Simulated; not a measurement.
# OSe, r2SCAN: a self-consistent calculation at fixed positions

Program: an electronic-structure code (development build), plane waves with its own PAW datasets. The cell is a known structure type with other elements put in, then strained and with its atoms displaced. It was generated, and needn't be a real material.

## Input

Lengths are in Å, energies in eV and positions fractional. Keys for the starting density, mixing and convergence are left out.

```yaml
crystal:
  lattice:
    - [-0.141669, 2.400051, 2.404892]
    - [2.386957, -0.121336, 2.384559]
    - [2.396935, 2.389695, -0.131313]
  atoms:
    - { symbol: O, position: [0.538986, 0.575498, 0.51858] }
    - { symbol: Se, position: [0.996117, 0.05319, 0.942238] }
kpoints:
  mp_grid: { grid: [6, 6, 6], shift: [0.0, 0.0, 0.0] }
magnetization:
  spin_polarized: false
scf:
  occupations: { method: fermi_dirac }
  lower_state_search: "off"
hamiltonian:
  pseudopotentials: { kind: paw }
  xc: r2scan
basis:
  ecutwfc: 500
```

## Result

- Free energy: -6042.5263 eV per cell, -3021.2632 eV per atom (its zero depends on the PAW datasets)
- Energy extrapolated to zero smearing: -6042.5048 eV per cell
- Valence electrons: 22
- k-points at the start of the run: 112
- Spin: not polarised

Electrons near each atom are the smooth valence density's integral over a sphere (radii in Å: O 0.95, Se 1.40). The spheres may overlap, only waves up to 11 Å⁻¹ are summed, and the values aren't ionic charges.

| Atom | Electrons |
|---|---|
| O 1 | 5.40 |
| Se 2 | 14.58 |

Long-wave Fourier components of the smooth valence density, as its integral over the cell times exp(-iG·r), in electrons:

| h k l | d, Å | Re | Im |
|---|---|---|---|
| 1 0 0 | 2.904 | 6.37 | 1.29 |
| 0 0 1 | 2.887 | 5.57 | 4.20 |
| 0 1 0 | 2.872 | 6.10 | -1.49 |
| 1 1 1 | 2.688 | 7.19 | 3.47 |
| 0 1 1 | 2.456 | 12.4 | -1.82 |
| 1 1 0 | 2.455 | 11.6 | -5.28 |
| 1 0 1 | 2.451 | 12.1 | 2.18 |
| 1 0 -1 | 1.794 | 9.05 | -2.64 |
| 1 -1 0 | 1.785 | 8.99 | 3.02 |
| 0 1 -1 | 1.777 | 7.62 | -5.31 |
| 2 1 1 | 1.694 | 7.53 | -1.46 |
| 1 1 2 | 1.689 | 7.20 | 0.82 |
| 1 2 1 | 1.684 | 6.76 | -3.91 |
| 1 -1 -1 | 1.524 | 4.10 | -0.60 |

This state isn't known to be the ground state.
